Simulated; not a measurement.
# CdSbRu, PBE: a self-consistent calculation at fixed positions

Program: an electronic-structure code (development build), plane waves with its own PAW datasets. The cell is a known structure type with other elements put in, then strained and with its atoms displaced. It was generated, and needn't be a real material.

## Input

Lengths are in Å, energies in eV and positions fractional. Keys for the starting density, mixing and convergence are left out.

```yaml
crystal:
  lattice:
    - [0.01754, 3.118497, 3.155894]
    - [3.125037, -0.020995, 3.194429]
    - [3.135296, 3.167292, -0.031255]
  atoms:
    - { symbol: Cd, position: [0.478339, 0.500396, 0.486237] }
    - { symbol: Sb, position: [0.007268, 0.988966, 0.991557] }
    - { symbol: Ru, position: [0.259312, 0.228185, 0.270988] }
kpoints:
  mp_grid: { grid: [5, 5, 5], shift: [0.0, 0.5, 0.5] }
magnetization:
  spin_polarized: false
scf:
  occupations: { method: fermi_dirac }
  lower_state_search: "off"
hamiltonian:
  pseudopotentials: { kind: paw }
  xc: pbe
basis:
  ecutwfc: 420
```

## Result

- Free energy: -20617.0967 eV per cell, -6872.3656 eV per atom (its zero depends on the PAW datasets)
- Energy extrapolated to zero smearing: -20617.0555 eV per cell
- Valence electrons: 51
- k-points at the start of the run: 63
- Spin: not polarised

Electrons near each atom are the smooth valence density's integral over a sphere (radii in Å: Cd 1.40, Sb 1.40, Ru 1.40). The spheres may overlap, only waves up to 11 Å⁻¹ are summed, and the values aren't ionic charges.

| Atom | Electrons |
|---|---|
| Cd 1 | 18.91 |
| Sb 2 | 13.17 |
| Ru 3 | 15.26 |

Long-wave Fourier components of the smooth valence density, as its integral over the cell times exp(-iG·r), in electrons:

| h k l | d, Å | Re | Im |
|---|---|---|---|
| 0 0 1 | 3.677 | -6.33 | -12.0 |
| 0 1 0 | 3.661 | -3.32 | -10.5 |
| 1 1 1 | 3.630 | -3.89 | 8.74 |
| 1 0 0 | 3.603 | -5.38 | -13.7 |
| 1 1 0 | 3.190 | 12.9 | 1.28 |
| 1 0 1 | 3.153 | 12.8 | 5.08 |
| 0 1 1 | 3.121 | 12.7 | 2.23 |
| 0 1 -1 | 2.268 | 24.1 | 1.02 |
| 1 2 1 | 2.234 | 23.6 | 3.80 |
| 1 0 -1 | 2.228 | 23.8 | 0.37 |
| 1 1 2 | 2.228 | 23.2 | 2.76 |
| 2 1 1 | 2.218 | 23.1 | 3.07 |
| 1 -1 0 | 2.208 | 23.4 | -0.63 |
| 1 1 -1 | 1.930 | -2.12 | -5.87 |

This state isn't known to be the ground state.
